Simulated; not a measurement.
# F2Ba2O2PdAu, PBE: a self-consistent calculation at fixed positions

Program: an electronic-structure code (development build), plane waves with its own PAW datasets. The cell is a crystal's, with a point defect. It was generated, and needn't be a real material.

## Input

Lengths are in Å, energies in eV and positions fractional. Keys for the starting density, mixing and convergence are left out.

```yaml
crystal:
  lattice:
    - [0.004811, 4.322532, 1.8e-05]
    - [4.149179, 0.004811, -0.065152]
    - [2.187522, 2.163641, -7.314864]
  atoms:
    - { symbol: F, position: [0.713998, 0.249142, 0.473703] }
    - { symbol: F, position: [0.268332, 0.739445, 0.491574] }
    - { symbol: Ba, position: [0.363251, 0.35476, 0.261945] }
    - { symbol: Ba, position: [0.62938, 0.60249, 0.751328] }
    - { symbol: O, position: [0.516906, 0.013928, 0.000188] }
    - { symbol: O, position: [0.04311, 0.533552, 0.999434] }
    - { symbol: Pd, position: [0.986399, 0.981908, 0.988592] }
    - { symbol: Au, position: [0.204456, 0.191215, 0.656206] }
kpoints:
  mp_grid: { grid: [4, 5, 3], shift: [0.5, 0.0, 0.0] }
magnetization:
  spin_polarized: false
scf:
  occupations: { method: cold, width: 0.0657 }
  lower_state_search: "off"
hamiltonian:
  pseudopotentials: { kind: paw }
  xc: pbe
basis:
  ecutwfc: 420
```

## Result

- Free energy: -34775.3429 eV per cell, -4346.9179 eV per atom (its zero depends on the PAW datasets)
- Energy extrapolated to zero smearing: -34775.3414 eV per cell
- Valence electrons: 83
- k-points at the start of the run: 30
- Spin: not polarised

Electrons near each atom are the smooth valence density's integral over a sphere (radii in Å: F 0.96, Ba 1.40, O 0.95, Pd 1.40, Au 1.40). The spheres may overlap, only waves up to 11 Å⁻¹ are summed, and the values aren't ionic charges.

| Atom | Electrons |
|---|---|
| F 1 | 6.71 |
| F 2 | 6.71 |
| Ba 3 | 7.44 |
| Ba 4 | 7.48 |
| O 5 | 5.60 |
| O 6 | 5.65 |
| Pd 7 | 17.69 |
| Au 8 | 18.08 |

Long-wave Fourier components of the smooth valence density, as its integral over the cell times exp(-iG·r), in electrons:

| h k l | d, Å | Re | Im |
|---|---|---|---|
| 0 0 1 | 7.280 | 4.52 | 14.3 |
| 1 0 0 | 4.144 | 8.51 | -14.0 |
| 1 0 1 | 4.144 | 17.9 | 13.2 |
| 0 1 1 | 4.022 | 14.5 | 14.2 |
| 0 1 0 | 3.957 | 11.2 | -12.2 |
| 0 0 2 | 3.640 | 20.0 | -7.23 |
| 1 0 -1 | 3.228 | 7.33 | 3.25 |
| 1 0 2 | 3.228 | 1.86 | 2.26 |
| 0 1 2 | 3.202 | 6.19 | 4.50 |
| 0 1 -1 | 3.106 | 6.32 | 4.44 |
| 1 1 1 | 2.996 | 10.1 | 0.97 |
| 1 -1 0 | 2.989 | 10.3 | -1.86 |
| 1 1 2 | 2.793 | 8.99 | 20.2 |
| 1 -1 -1 | 2.787 | 5.34 | -10.3 |

This state isn't known to be the ground state.
